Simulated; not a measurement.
# CdSb2Te4, r2SCAN: a self-consistent calculation at fixed positions

Program: an electronic-structure code (development build), plane waves with its own PAW datasets. The cell is a known structure type with other elements put in, then strained and with its atoms displaced. It was generated, and needn't be a real material.

## Input

Lengths are in Å, energies in eV and positions fractional. Keys for the starting density, mixing and convergence are left out.

```yaml
crystal:
  lattice:
    - [0.014267, 6.383126, 0.042408]
    - [6.440915, 0.014267, 0.075354]
    - [3.154562, 3.157597, -6.121726]
  atoms:
    - { symbol: Cd, position: [0.009355, 0.006898, 0.008608], spin: 0.1429 }
    - { symbol: Sb, position: [0.718505, 0.29209, 0.537929], spin: 0.1429 }
    - { symbol: Sb, position: [0.482881, 0.55272, 0.949998], spin: 0.1429 }
    - { symbol: Te, position: [0.38789, 0.375996, 0.753965], spin: 0.1429 }
    - { symbol: Te, position: [0.575793, 0.093275, 0.291772], spin: 0.1429 }
    - { symbol: Te, position: [0.917051, 0.87199, 0.724697], spin: 0.1429 }
    - { symbol: Te, position: [0.12656, 0.549574, 0.294528], spin: 0.1429 }
kpoints:
  mp_grid: { grid: [3, 3, 3], shift: [0.0, 0.5, 0.0] }
magnetization:
  spin_polarized: true
scf:
  occupations: { method: fermi_dirac, width: 0.0459 }
hamiltonian:
  pseudopotentials: { kind: paw }
  xc: r2scan
basis:
  ecutwfc: 500
total_charge: -1.0
```

## Result

- Free energy: -49233.1500 eV per cell, -7033.3071 eV per atom (its zero depends on the PAW datasets)
- Energy extrapolated to zero smearing: -49233.1357 eV per cell
- Valence electrons: 115
- k-points at the start of the run: 14
- Spin: collinear, with every site's spin moment under 0.01 μB

Electrons near each atom are the smooth valence density's integral over a sphere (radii in Å: Cd 1.40, Sb 1.40, Te 1.40). The spheres may overlap, only waves up to 11 Å⁻¹ are summed, and the values aren't ionic charges.

| Atom | Electrons |
|---|---|
| Cd 1 | 18.68 |
| Sb 2 | 13.48 |
| Sb 3 | 13.32 |
| Te 4 | 14.61 |
| Te 5 | 14.09 |
| Te 6 | 14.14 |
| Te 7 | 14.30 |

Long-wave Fourier components of the smooth valence density, as its integral over the cell times exp(-iG·r), in electrons:

| h k l | d, Å | Re | Im |
|---|---|---|---|
| 0 0 1 | 6.179 | 8.32 | 6.76 |
| 0 1 0 | 5.766 | 0.69 | -11.8 |
| 1 0 0 | 5.702 | 1.47 | 4.53 |
| 0 1 1 | 5.657 | 6.34 | 9.64 |
| 1 0 1 | 5.641 | 2.71 | -15.9 |
| 1 1 1 | 4.543 | 16.3 | 9.67 |
| 1 -1 0 | 4.524 | 17.3 | -0.44 |
| 1 1 0 | 3.706 | 28.8 | 36.8 |
| 1 -1 1 | 3.663 | 44.1 | 48.7 |
| 1 -1 -1 | 3.638 | 29.5 | -33.2 |
| 1 1 2 | 3.615 | 30.8 | -47.6 |
| 0 1 -1 | 3.508 | 8.84 | 14.3 |
| 1 0 -1 | 3.482 | 8.82 | -10.0 |
| 1 0 2 | 3.440 | 14.6 | 0.40 |

This state isn't known to be the ground state.
